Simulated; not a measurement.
# Rb2I6Pt, a composed functional: a self-consistent calculation at fixed positions

Program: an electronic-structure code (development build), plane waves with its own PAW datasets. The cell is strained, with displaced atoms. It was generated, and needn't be a real material.

## Input

Lengths are in Å, energies in eV and positions fractional. Keys for the starting density, mixing and convergence are left out.

```yaml
crystal:
  lattice:
    - [0.012653, 5.751901, 5.765809]
    - [5.738488, 0.005783, 5.772679]
    - [5.744975, 5.765256, -0.000703]
  atoms:
    - { symbol: Rb, position: [0.24645, 0.238771, 0.260981] }
    - { symbol: Rb, position: [0.757776, 0.76762, 0.752825] }
    - { symbol: I, position: [0.224589, 0.262597, 0.778974] }
    - { symbol: I, position: [0.783016, 0.733096, 0.289202] }
    - { symbol: I, position: [0.736345, 0.249677, 0.264592] }
    - { symbol: I, position: [0.203722, 0.769184, 0.796203] }
    - { symbol: I, position: [0.254087, 0.775283, 0.240968] }
    - { symbol: I, position: [0.737876, 0.265196, 0.760023] }
    - { symbol: Pt, position: [0.02116, 0.990989, 0.982719] }
kpoints:
  mp_grid: { grid: [2, 2, 2], shift: [0, 0, 0] }
magnetization:
  spin_polarized: false
scf:
  occupations: { method: fermi_dirac }
hamiltonian:
  pseudopotentials: { kind: paw }
  xc:
    exchange: pbe
    correlation: pbe
    exx: { coeff: 0.285, omega: 0.306 }
basis:
  ecutwfc: 420
```

## Result

The hybrid ran on the mesh above. Its free energy and density were then corrected to a 3×3×3 mesh, by adding the change that a PBE run showed between the two meshes.

- Free energy: -64180.8819 eV per cell, -7131.2091 eV per atom (its zero depends on the PAW datasets)
- Valence electrons: 138
- k-points at the start of the run: 8
- Spin: not polarised

Electrons near each atom are the smooth valence density's integral over a sphere (radii in Å: Rb 1.40, I 1.40, Pt 1.40). The spheres may overlap, only waves up to 11 Å⁻¹ are summed, and the values aren't ionic charges.

| Atom | Electrons |
|---|---|
| Rb 1 | 7.43 |
| Rb 2 | 7.43 |
| I 3 | 15.06 |
| I 4 | 15.04 |
| I 5 | 15.06 |
| I 6 | 15.28 |
| I 7 | 15.04 |
| I 8 | 15.03 |
| Pt 9 | 16.88 |

Long-wave Fourier components of the smooth valence density, as the integral over the cell of the density times exp(-iG·r), in electrons:

| h k l | d, Å | Re | Im |
|---|---|---|---|
| 0 0 1 | 6.652 | 19.4 | 1.27 |
| 1 1 1 | 6.650 | 19.2 | -0.33 |
| 0 1 0 | 6.641 | 17.3 | 0.50 |
| 1 0 0 | 6.631 | 23.4 | -1.58 |
| 1 1 0 | 5.770 | 30.2 | 0.37 |
| 1 0 1 | 5.756 | 29.1 | -7.00 |
| 0 1 1 | 5.735 | 30.6 | 1.03 |
| 0 1 -1 | 4.077 | 0.14 | 0.28 |
| 2 1 1 | 4.072 | 0.98 | 8.67 |
| 1 2 1 | 4.070 | -0.86 | 2.71 |
| 1 1 2 | 4.069 | -2.34 | -0.96 |
| 1 0 -1 | 4.065 | 1.68 | -16.0 |
| 1 -1 0 | 4.056 | -0.57 | -13.3 |
| 1 1 -1 | 3.478 | 18.4 | -1.86 |

This state isn't known to be the ground state.
